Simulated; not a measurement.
# B2Fe2Tm, PBE: a self-consistent calculation at fixed positions

Program: an electronic-structure code (development build), plane waves with its own PAW datasets. The cell is a known structure type with other elements put in, at an estimated volume. It was generated, and needn't be a real material.

## Input

Lengths are in Å, energies in eV and positions fractional. Keys for the starting density, mixing and convergence are left out.

```yaml
crystal:
  lattice:
    - [0.0, 3.4849102, 0.0]
    - [3.4849102, 0.0, 0.0]
    - [1.7424546, 1.7424546, -4.65626197]
  atoms:
    - { symbol: B, position: [0.375, 0.375, 0.25] }
    - { symbol: B, position: [0.625, 0.625, 0.75] }
    - { symbol: Fe, position: [0.75, 0.25, 0.5] }
    - { symbol: Fe, position: [0.25, 0.75, 0.5] }
    - { symbol: Tm, position: [0.0, 0.0, 0.0] }
kpoints:
  mp_grid: { grid: [6, 6, 4], shift: [0.0, 0.0, 0.5] }
magnetization:
  spin_polarized: true
scf:
  occupations: { method: fermi_dirac, width: 0.0956 }
hamiltonian:
  pseudopotentials: { kind: paw }
  xc: pbe
basis:
  ecutwfc: 420
```

## Result

- Free energy: -22186.1742 eV per cell, -4437.2348 eV per atom (its zero depends on the PAW datasets)
- Energy extrapolated to zero smearing: -22186.0358 eV per cell
- Valence electrons: 61
- k-points at the start of the run: 42
- Spin: collinear
- Total spin moment of the cell: about 3.9 μB

Electrons near each atom are the smooth valence density's integral over a sphere (radii in Å: B 1.15, Fe 1.40, Tm 1.40). The spheres may overlap, only waves up to 11 Å⁻¹ are summed, and the values aren't ionic charges. The spin moments are the program's own, from other spheres that don't overlap.

| Atom | Electrons | Spin moment, μB |
|---|---|---|
| B 1 | 2.99 | -0.08 |
| B 2 | 2.99 | -0.08 |
| Fe 3 | 16.41 | 1.25 |
| Fe 4 | 16.41 | 1.25 |
| Tm 5 | 21.05 | 1.51 |

Long-wave Fourier components of the smooth valence density, as its integral over the cell times exp(-iG·r), in electrons:

| h k l | d, Å | Re | Im |
|---|---|---|---|
| 0 0 1 | 4.656 | -8.40 | 0.00 |
| 0 1 0 | 3.264 | 14.3 | 0.00 |
| 0 1 1 | 3.264 | 14.3 | 0.00 |
| 1 0 0 | 3.264 | 14.3 | 0.00 |
| 1 0 1 | 3.264 | 14.3 | 0.00 |
| 1 1 1 | 2.464 | -4.39 | 0.00 |
| 1 -1 0 | 2.464 | -4.39 | 0.00 |
| 0 0 2 | 2.328 | 30.6 | 0.00 |
| 0 1 2 | 2.318 | 14.3 | 0.00 |
| 0 1 -1 | 2.318 | 14.3 | 0.00 |
| 1 0 2 | 2.318 | 14.3 | 0.00 |
| 1 0 -1 | 2.318 | 14.3 | 0.00 |
| 1 1 0 | 2.178 | 30.5 | 0.00 |
| 1 1 2 | 2.178 | 30.5 | 0.00 |

This state isn't known to be the ground state. An open f shell has many self-consistent states, and a run often ends in a higher one.
